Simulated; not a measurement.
# Pd2O4Sc2, r2SCAN with spin-orbit coupling: a self-consistent calculation at fixed positions

Program: an electronic-structure code (development build), plane waves with its own PAW datasets. The cell is a known structure type with other elements put in, at an estimated volume. It was generated, and needn't be a real material.

## Input

Lengths are in Å, energies in eV and positions fractional. Keys for the starting density, mixing and convergence are left out.

```yaml
crystal:
  lattice:
    - [2.556944, 4.10539, 0.0]
    - [2.556944, -4.10539, 0.0]
    - [0.0, 0.0, -4.221412]
  atoms:
    - { symbol: Pd, position: [0.0, 0.0, 0.0], spin: 1, spin_axis: [0.0, 0.0, -1.0] }
    - { symbol: Pd, position: [0.0, 0.0, 0.5], spin: 1, spin_axis: [0.0, 0.0, -1.0] }
    - { symbol: O, position: [0.333, 0.167, 0.75] }
    - { symbol: O, position: [0.667, 0.833, 0.25] }
    - { symbol: O, position: [0.167, 0.333, 0.25] }
    - { symbol: O, position: [0.833, 0.667, 0.75] }
    - { symbol: Sc, position: [0.344, 0.656, 0.75] }
    - { symbol: Sc, position: [0.656, 0.344, 0.25] }
kpoints:
  mp_grid: { grid: [4, 4, 4], shift: [0.0, 0.0, 0.0] }
magnetization:
  noncollinear: true
  spin_orbit: true
scf:
  occupations: { method: gaussian, width: 0.0297 }
hamiltonian:
  pseudopotentials: { kind: paw_fr }
  xc: r2scan
basis:
  ecutwfc: 500
```

## Result

- Free energy: -20501.7750 eV per cell, -2562.7219 eV per atom (its zero depends on the PAW datasets)
- Energy extrapolated to zero smearing: -20501.7739 eV per cell
- Valence electrons: 82
- k-points at the start of the run: 21
- Spin: spinor wavefunctions
- Total spin moment of the cell: about (0.0, 0.0, -0.4) μB

Electrons near each atom are the smooth valence density's integral over a sphere (radii in Å: Pd 1.40, O 0.95, Sc 1.40). The spheres may overlap, only waves up to 11 Å⁻¹ are summed, and the values aren't ionic charges. The spin moments are the program's own, under a smooth weight round each atom that overlaps its neighbours', so an atom can show some of a neighbour's spin and they needn't add up to the total.

| Atom | Electrons | Spin moment (x, y, z), μB |
|---|---|---|
| Pd 1 | 20.26 | 0.00, 0.00, -0.03 |
| Pd 2 | 20.26 | 0.00, 0.00, -0.03 |
| O 3 | 5.99 | 0.00, 0.00, -0.02 |
| O 4 | 5.99 | 0.00, 0.00, -0.02 |
| O 5 | 5.99 | 0.00, 0.00, -0.02 |
| O 6 | 5.99 | 0.00, 0.00, -0.02 |
| Sc 7 | 9.48 | 0.00, 0.00, -0.11 |
| Sc 8 | 9.48 | 0.00, 0.00, -0.11 |

Long-wave Fourier components of the smooth valence density, as its integral over the cell times exp(-iG·r), in electrons:

| h k l | d, Å | Re | Im |
|---|---|---|---|
| 0 1 0 | 4.341 | 19.7 | 0.00 |
| 1 0 0 | 4.341 | 19.7 | 0.00 |
| 1 -1 0 | 4.105 | 32.4 | 0.00 |
| 0 1 1 | 3.026 | -10.4 | 0.00 |
| 0 1 -1 | 3.026 | 10.4 | 0.00 |
| 1 0 1 | 3.026 | 10.4 | 0.00 |
| 1 0 -1 | 3.026 | -10.4 | 0.00 |
| 1 -1 1 | 2.943 | 3.66 | 0.00 |
| 1 -1 -1 | 2.943 | -3.66 | 0.00 |
| 1 1 0 | 2.557 | 15.5 | 0.00 |
| 1 -2 0 | 2.413 | 28.8 | 0.00 |
| 2 -1 0 | 2.413 | 28.8 | 0.00 |
| 0 2 0 | 2.170 | 6.58 | 0.00 |
| 2 0 0 | 2.170 | 6.58 | 0.00 |

This state isn't known to be the ground state.
